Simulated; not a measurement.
# K2Cl6Os, a composed functional: a self-consistent calculation at fixed positions

Program: an electronic-structure code (development build), plane waves with its own PAW datasets. The cell is a crystal's, with a point defect. It was generated, and needn't be a real material. It carries a charge of -1 e.

## Input

Lengths are in Å, energies in eV and positions fractional. Keys for the starting density, mixing and convergence are left out.

```yaml
crystal:
  lattice:
    - [-0.00882, 4.940729, 4.927103]
    - [4.95462, -0.028626, 4.946909]
    - [4.950538, 4.956453, -0.024544]
  atoms:
    - { symbol: K, position: [0.25044, 0.246057, 0.25236] }
    - { symbol: K, position: [0.747976, 0.745229, 0.752736] }
    - { symbol: Cl, position: [0.001008, 0.987398, 0.007825] }
    - { symbol: Cl, position: [0.757985, 0.240961, 0.242017] }
    - { symbol: Cl, position: [0.242578, 0.762242, 0.235783] }
    - { symbol: Cl, position: [0.234598, 0.756851, 0.757051] }
    - { symbol: Cl, position: [0.759744, 0.240115, 0.762021] }
    - { symbol: Cl, position: [0.245254, 0.243746, 0.752568] }
    - { symbol: Os, position: [0.753622, 0.764688, 0.238955] }
kpoints:
  mp_grid: { grid: [3, 3, 3], shift: [0.0, 0.5, 0.0] }
magnetization:
  spin_polarized: false
scf:
  occupations: { method: fermi_dirac, width: 0.091 }
  lower_state_search: "off"
hamiltonian:
  pseudopotentials: { kind: paw }
  xc: { exchange: { pbe: 0.4, b88: 0.6 }, correlation: pbe }
total_charge: -1
basis:
  ecutwfc: 420
```

## Result

- Free energy: -20973.4920 eV per cell, -2330.3880 eV per atom (its zero depends on the PAW datasets)
- Energy extrapolated to zero smearing: -20973.3512 eV per cell
- Valence electrons: 77
- k-points at the start of the run: 14
- Spin: not polarised

Electrons near each atom are the smooth valence density's integral over a sphere (radii in Å: K 1.40, Cl 1.28, Os 1.40). The spheres may overlap, only waves up to 11 Å⁻¹ are summed, and the values aren't ionic charges.

| Atom | Electrons |
|---|---|
| K 1 | 7.82 |
| K 2 | 7.82 |
| Cl 3 | 6.28 |
| Cl 4 | 6.17 |
| Cl 5 | 6.18 |
| Cl 6 | 6.18 |
| Cl 7 | 6.17 |
| Cl 8 | 6.24 |
| Os 9 | 14.44 |

Long-wave Fourier components of the smooth valence density, as the integral over the cell of the density times exp(-iG·r), in electrons:

| h k l | d, Å | Re | Im |
|---|---|---|---|
| 0 1 0 | 5.743 | 8.43 | 7.92 |
| 0 0 1 | 5.737 | 8.16 | -7.78 |
| 1 0 0 | 5.713 | 7.45 | 7.56 |
| 1 1 1 | 5.699 | 7.70 | 7.70 |
| 1 0 1 | 4.963 | 9.84 | 0.83 |
| 0 1 1 | 4.957 | 9.76 | -0.28 |
| 1 1 0 | 4.949 | -5.00 | 1.32 |
| 0 1 -1 | 3.520 | 0.75 | 2.79 |
| 1 -1 0 | 3.512 | 13.1 | -0.07 |
| 1 0 -1 | 3.504 | 0.63 | 1.06 |
| 1 1 2 | 3.503 | 13.1 | 0.00 |
| 1 2 1 | 3.501 | 0.62 | 1.66 |
| 2 1 1 | 3.489 | 0.64 | 1.45 |
| 1 -1 1 | 3.001 | 3.74 | -5.80 |

This state isn't known to be the ground state.
